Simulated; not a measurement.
# KAlS2O8, PBE: a self-consistent calculation at fixed positions

Program: an electronic-structure code (development build), plane waves with its own PAW datasets. The cell is strained, with displaced atoms. It was generated, and needn't be a real material.

## Input

Lengths are in Å, energies in eV and positions fractional. Keys for the starting density, mixing and convergence are left out.

```yaml
crystal:
  lattice:
    - [4.717169, -0.110308, 0.003132]
    - [-2.454114, 3.941732, -0.046173]
    - [0.005298, -0.087123, 8.528415]
  atoms:
    - { symbol: K, position: [0.007306, 0.994066, 0.999703] }
    - { symbol: Al, position: [0.999486, 0.997657, 0.498255] }
    - { symbol: S, position: [0.326359, 0.661783, 0.213225] }
    - { symbol: S, position: [0.669968, 0.335691, 0.775707] }
    - { symbol: O, position: [0.336729, 0.665525, 0.021214] }
    - { symbol: O, position: [0.658384, 0.330987, 0.985332] }
    - { symbol: O, position: [0.312514, 0.338014, 0.321645] }
    - { symbol: O, position: [0.64841, 0.988899, 0.313185] }
    - { symbol: O, position: [0.015007, 0.674266, 0.320521] }
    - { symbol: O, position: [0.335167, 0.320798, 0.686482] }
    - { symbol: O, position: [0.969538, 0.6531, 0.68186] }
    - { symbol: O, position: [0.682366, 0.04368, 0.690871] }
kpoints:
  mp_grid: { grid: [5, 5, 2], shift: [0.5, 0.0, 0.0] }
magnetization:
  spin_polarized: false
scf:
  occupations: { method: fermi_dirac }
  lower_state_search: "off"
hamiltonian:
  pseudopotentials: { kind: paw }
  xc: pbe
basis:
  ecutwfc: 420
```

## Result

- Free energy: -8410.1332 eV per cell, -700.8444 eV per atom (its zero depends on the PAW datasets)
- Energy extrapolated to zero smearing: -8410.1288 eV per cell
- Valence electrons: 72
- k-points at the start of the run: 26
- Spin: not polarised

Electrons near each atom are the smooth valence density's integral over a sphere (radii in Å: K 1.40, Al 1.40, S 1.32, O 0.95). The spheres may overlap, only waves up to 11 Å⁻¹ are summed, and the values aren't ionic charges.

| Atom | Electrons |
|---|---|
| K 1 | 7.93 |
| Al 2 | 1.69 |
| S 3 | 6.81 |
| S 4 | 7.34 |
| O 5 | 5.62 |
| O 6 | 5.51 |
| O 7 | 5.60 |
| O 8 | 5.65 |
| O 9 | 5.59 |
| O 10 | 5.63 |
| O 11 | 5.74 |
| O 12 | 5.78 |

Long-wave Fourier components of the smooth valence density, as the integral over the cell of the density times exp(-iG·r), in electrons:

| h k l | d, Å | Re | Im |
|---|---|---|---|
| 0 0 1 | 8.527 | 5.42 | 0.03 |
| 0 0 2 | 4.263 | -10.2 | -0.13 |
| 1 -1 0 | 4.117 | -1.77 | -1.04 |
| 1 0 0 | 3.946 | -1.03 | -0.29 |
| 0 1 0 | 3.883 | -1.52 | -1.12 |
| 1 -1 1 | 3.725 | 8.08 | 0.46 |
| 1 -1 -1 | 3.691 | -7.56 | -0.16 |
| 1 0 -1 | 3.596 | 7.03 | -0.31 |
| 1 0 1 | 3.567 | -8.65 | 0.01 |
| 0 1 -1 | 3.563 | -7.53 | 0.77 |
| 0 1 1 | 3.505 | 8.13 | 0.47 |
| 1 -1 2 | 2.979 | 5.70 | -0.34 |
| 1 -1 -2 | 2.944 | 2.04 | -1.02 |
| 1 0 -2 | 2.911 | 4.10 | -0.99 |

This state isn't known to be the ground state.
